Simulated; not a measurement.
# ErS2Rb, r2SCAN +U with spin-orbit coupling: a self-consistent calculation at fixed positions

Program: an electronic-structure code (development build), plane waves with its own PAW datasets. The cell is strained, with displaced atoms. It was generated, and needn't be a real material.

## Input

Lengths are in Å, energies in eV and positions fractional. Keys for the starting density, mixing and convergence are left out.

```yaml
crystal:
  lattice:
    - [4.021749, -0.037993, -0.007803]
    - [-2.043778, 3.521338, -0.03826]
    - [0.007205, -2.4268, 7.603455]
  atoms:
    - { symbol: Er, position: [0.515578, 0.03776, 0.515806] }
    - { symbol: S, position: [0.29693, 0.52353, 0.704707] }
    - { symbol: S, position: [0.783339, 0.58439, 0.299987] }
    - { symbol: Rb, position: [0.043804, 0.99598, 0.009792] }
kpoints:
  mp_grid: { grid: [5, 5, 3], shift: [0.0, 0.5, 0.5] }
magnetization:
  noncollinear: true
  spin_orbit: true
scf:
  occupations: { method: fermi_dirac }
hamiltonian:
  pseudopotentials: { kind: paw_fr }
  xc: r2scan
  hubbard:
    projectors: all-electron-ortho-atomic
    sites: [{ species: Er, l: f, u: 4.39, j: 0.69 }]
basis:
  ecutwfc: 500
```

## Result

- Free energy: -17166.6810 eV per cell, -4291.6702 eV per atom (its zero depends on the PAW datasets)
- Energy extrapolated to zero smearing: -17166.6144 eV per cell
- Valence electrons: 43
- k-points at the start of the run: 38
- Spin: spinor wavefunctions, with every site's spin moment under 0.01 μB

Electrons near each atom are the smooth valence density's integral over a sphere (radii in Å: Er 1.40, S 1.32, Rb 1.40). The spheres may overlap, only waves up to 11 Å⁻¹ are summed, and the values aren't ionic charges.

| Atom | Electrons |
|---|---|
| Er 1 | 19.83 |
| S 2 | 5.41 |
| S 3 | 5.35 |
| Rb 4 | 7.51 |

Eigenvalues of the Hubbard occupation matrices (spin and orbital together):

- Er 1 4f: 0.01 0.01 0.67 0.67 1.00 1.00 1.00 1.00 1.00 1.00 1.00 1.00 1.00 1.00

Long-wave Fourier components of the smooth valence density, as its integral over the cell times exp(-iG·r), in electrons:

| h k l | d, Å | Re | Im |
|---|---|---|---|
| 0 0 1 | 7.574 | -15.6 | 1.55 |
| 0 0 2 | 3.787 | 15.2 | -3.71 |
| 0 1 -1 | 3.473 | -9.92 | 2.36 |
| 1 -1 0 | 3.470 | -9.23 | -3.50 |
| 1 0 0 | 3.412 | -11.1 | 0.25 |
| 1 -1 1 | 3.367 | 13.5 | -1.54 |
| 1 0 -1 | 3.324 | 14.2 | 0.44 |
| 0 1 0 | 3.323 | 13.8 | -1.41 |
| 0 1 -2 | 3.013 | 23.4 | -1.48 |
| 1 -1 -1 | 2.978 | 22.6 | 2.87 |
| 1 0 1 | 2.934 | 22.6 | -5.45 |
| 1 -1 2 | 2.792 | -8.63 | -0.65 |
| 1 0 -2 | 2.773 | -7.25 | -2.59 |
| 0 1 1 | 2.741 | -7.17 | 3.61 |

A later search on this cell and these settings reached a state 1269 meV per atom lower, so the state above isn't the ground state. An open f shell has many self-consistent states, and a run often ends in a higher one.
